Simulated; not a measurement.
# IN2Ca4, PBE: a self-consistent calculation at fixed positions

Program: an electronic-structure code (development build), plane waves with its own PAW datasets. The cell is a crystal's, with a point defect. It was generated, and needn't be a real material.

## Input

Lengths are in Å, energies in eV and positions fractional. Keys for the starting density, mixing and convergence are left out.

```yaml
crystal:
  lattice:
    - [1.900571, 3.364784, -0.01816]
    - [-1.957151, 3.39745, 0.013662]
    - [-0.182061, -0.01486, 22.241511]
  atoms:
    - { symbol: I, position: [0.675751, 0.662965, 0.251719] }
    - { symbol: "N", position: [0.993373, 0.001, 0.001541] }
    - { symbol: "N", position: [0.986128, 0.981794, 0.5016] }
    - { symbol: Ca, position: [0.357449, 0.322871, 0.082366] }
    - { symbol: Ca, position: [0.676578, 0.660301, 0.580875] }
    - { symbol: Ca, position: [0.342684, 0.348818, 0.416054] }
    - { symbol: Ca, position: [0.647484, 0.669108, 0.916851] }
kpoints:
  mp_grid: { grid: [5, 5, 1], shift: [0.0, 0.5, 0.0] }
magnetization:
  spin_polarized: false
scf:
  occupations: { method: fermi_dirac }
  lower_state_search: "off"
hamiltonian:
  pseudopotentials: { kind: paw }
  xc: pbe
basis:
  ecutwfc: 420
```

## Result

- Free energy: -15547.3115 eV per cell, -2221.0445 eV per atom (its zero depends on the PAW datasets)
- Energy extrapolated to zero smearing: -15547.2029 eV per cell
- Valence electrons: 67
- k-points at the start of the run: 13
- Spin: not polarised

Electrons near each atom are the smooth valence density's integral over a sphere (radii in Å: I 1.40, N 1.02, Ca 1.40). The spheres may overlap, only waves up to 11 Å⁻¹ are summed, and the values aren't ionic charges.

| Atom | Electrons |
|---|---|
| I 1 | 15.00 |
| N 2 | 4.39 |
| N 3 | 4.39 |
| Ca 4 | 8.28 |
| Ca 5 | 8.29 |
| Ca 6 | 8.27 |
| Ca 7 | 8.27 |

Long-wave Fourier components of the smooth valence density, as its integral over the cell times exp(-iG·r), in electrons:

| h k l | d, Å | Re | Im |
|---|---|---|---|
| 0 0 1 | 22.239 | -0.20 | -17.0 |
| 0 0 2 | 11.120 | 12.7 | 0.39 |
| 0 0 3 | 7.413 | 0.39 | 15.6 |
| 0 0 4 | 5.560 | 9.12 | -1.40 |
| 0 0 5 | 4.448 | -0.82 | -12.9 |
| 0 0 6 | 3.707 | -29.6 | -0.68 |
| 1 1 0 | 3.381 | -8.70 | -8.06 |
| 0 1 0 | 3.375 | -10.6 | 9.89 |
| 0 1 1 | 3.343 | 0.23 | 4.87 |
| 1 1 -1 | 3.343 | -1.02 | -6.36 |
| 1 1 1 | 3.342 | 1.82 | 4.56 |
| 0 1 -1 | 3.330 | 1.92 | -6.70 |
| 1 0 0 | 3.326 | -10.8 | 10.7 |
| 1 0 -1 | 3.297 | -1.07 | -5.90 |

This state isn't known to be the ground state.
